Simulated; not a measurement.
# Te2Lu2K2, PBE: a self-consistent calculation at fixed positions

Program: an electronic-structure code (development build), plane waves with its own PAW datasets. The cell is a known structure type with other elements put in, then strained and with its atoms displaced. It was generated, and needn't be a real material.

## Input

Lengths are in Å, energies in eV and positions fractional. Keys for the starting density, mixing and convergence are left out.

```yaml
crystal:
  lattice:
    - [5.110617, 0.08972, -0.022373]
    - [0.08972, 5.092732, 0.05829]
    - [-0.03568, 0.092958, 8.11637]
  atoms:
    - { symbol: Te, position: [0.233939, 0.243508, 0.200869] }
    - { symbol: Te, position: [0.806483, 0.658823, 0.801211] }
    - { symbol: Lu, position: [0.792501, 0.29702, 0.02679] }
    - { symbol: Lu, position: [0.300165, 0.760588, 0.988011] }
    - { symbol: K, position: [0.205845, 0.199282, 0.712827] }
    - { symbol: K, position: [0.733122, 0.754673, 0.315672] }
kpoints:
  mp_grid: { grid: [4, 4, 3], shift: [0.5, 0.0, 0.0] }
magnetization:
  spin_polarized: false
scf:
  occupations: { method: fermi_dirac }
hamiltonian:
  pseudopotentials: { kind: paw }
  xc: pbe
basis:
  ecutwfc: 420
```

## Result

- Free energy: -46501.4905 eV per cell, -7750.2484 eV per atom (its zero depends on the PAW datasets)
- Energy extrapolated to zero smearing: -46501.3741 eV per cell
- Valence electrons: 100
- k-points at the start of the run: 24
- Spin: not polarised

Electrons near each atom are the smooth valence density's integral over a sphere (radii in Å: Te 1.40, Lu 1.40, K 1.40). The spheres may overlap, only waves up to 11 Å⁻¹ are summed, and the values aren't ionic charges.

| Atom | Electrons |
|---|---|
| Te 1 | 14.26 |
| Te 2 | 14.31 |
| Lu 3 | 23.16 |
| Lu 4 | 22.93 |
| K 5 | 7.91 |
| K 6 | 7.88 |

Long-wave Fourier components of the smooth valence density, as its integral over the cell times exp(-iG·r), in electrons:

| h k l | d, Å | Re | Im |
|---|---|---|---|
| 0 0 1 | 8.114 | 50.6 | -1.77 |
| 1 0 0 | 5.108 | 6.08 | -0.10 |
| 0 1 0 | 5.089 | -9.02 | -0.85 |
| 0 1 1 | 4.357 | -21.1 | -4.38 |
| 1 0 -1 | 4.341 | 6.18 | -4.95 |
| 1 0 1 | 4.305 | -4.99 | 2.75 |
| 0 1 -1 | 4.267 | 6.99 | 3.16 |
| 0 0 2 | 4.057 | 9.69 | -1.61 |
| 1 1 0 | 3.671 | 1.33 | -25.0 |
| 1 -1 0 | 3.543 | -8.19 | -3.39 |
| 1 1 1 | 3.357 | 31.3 | -17.3 |
| 1 1 -1 | 3.332 | 26.8 | -16.1 |
| 1 -1 -1 | 3.275 | -42.4 | 3.18 |
| 1 -1 1 | 3.221 | -24.6 | -0.58 |

This state isn't known to be the ground state.
